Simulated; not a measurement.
# La2SiMgO6, PBE with spin-orbit coupling: a self-consistent calculation at fixed positions

Program: an electronic-structure code (development build), plane waves with its own PAW datasets. The cell is a known structure type with other elements put in, then strained and with its atoms displaced. It was generated, and needn't be a real material.

## Input

Lengths are in Å, energies in eV and positions fractional. Keys for the starting density, mixing and convergence are left out.

```yaml
crystal:
  lattice:
    - [2.819055, 1.643297, 4.541189]
    - [-2.711322, 1.614081, 4.484822]
    - [0.028565, -3.272075, 4.518269]
  atoms:
    - { symbol: La, position: [0.746463, 0.781287, 0.761359] }
    - { symbol: Si, position: [0.478395, 0.520759, 0.505393] }
    - { symbol: Mg, position: [0.002157, 0.980588, 0.993866] }
    - { symbol: O, position: [0.699172, 0.226215, 0.775414] }
    - { symbol: O, position: [0.792604, 0.692823, 0.246854] }
    - { symbol: O, position: [0.224805, 0.794881, 0.678751] }
    - { symbol: O, position: [0.20903, 0.306297, 0.745041] }
    - { symbol: O, position: [0.75056, 0.178788, 0.34683] }
    - { symbol: O, position: [0.333425, 0.734687, 0.170345] }
    - { symbol: La, position: [0.240592, 0.193971, 0.278698] }
kpoints:
  mp_grid: { grid: [4, 4, 4], shift: [0.0, 0.5, 0.5] }
magnetization:
  noncollinear: true
  spin_orbit: true
scf:
  occupations: { method: fermi_dirac }
hamiltonian:
  pseudopotentials: { kind: paw_fr }
  xc: pbe
basis:
  ecutwfc: 420
```

## Result

- Free energy: -18489.2819 eV per cell, -1848.9282 eV per atom (its zero depends on the PAW datasets)
- Energy extrapolated to zero smearing: -18489.2819 eV per cell
- Valence electrons: 72
- k-points at the start of the run: 32
- Spin: spinor wavefunctions, with every site's spin moment under 0.01 μB

Electrons near each atom are the smooth valence density's integral over a sphere (radii in Å: La 1.40, Si 1.40, Mg 1.40, O 0.95). The spheres may overlap, only waves up to 11 Å⁻¹ are summed, and the values aren't ionic charges.

| Atom | Electrons |
|---|---|
| La 1 | 8.33 |
| Si 2 | 4.58 |
| Mg 3 | 9.81 |
| O 4 | 5.72 |
| O 5 | 5.70 |
| O 6 | 5.84 |
| O 7 | 5.69 |
| O 8 | 5.71 |
| O 9 | 5.72 |
| La 10 | 8.20 |

Long-wave Fourier components of the smooth valence density, as its integral over the cell times exp(-iG·r), in electrons:

| h k l | d, Å | Re | Im |
|---|---|---|---|
| 0 0 1 | 4.612 | 3.45 | 1.52 |
| 1 0 0 | 4.580 | 5.78 | 0.26 |
| 1 1 1 | 4.514 | -1.85 | 0.69 |
| 0 1 0 | 4.493 | 10.2 | 1.83 |
| 1 1 0 | 3.966 | 7.14 | 1.37 |
| 1 0 1 | 3.948 | 6.03 | 0.84 |
| 0 1 1 | 3.906 | 7.06 | 4.64 |
| 1 0 -1 | 2.826 | 4.65 | -1.70 |
| 0 1 -1 | 2.800 | 3.29 | 3.35 |
| 2 1 1 | 2.796 | 6.61 | 1.71 |
| 1 1 2 | 2.788 | 8.90 | -2.29 |
| 1 -1 0 | 2.765 | 5.67 | 0.76 |
| 1 2 1 | 2.741 | 5.18 | 3.16 |
| 1 1 -1 | 2.410 | 8.41 | -1.28 |

This state isn't known to be the ground state.
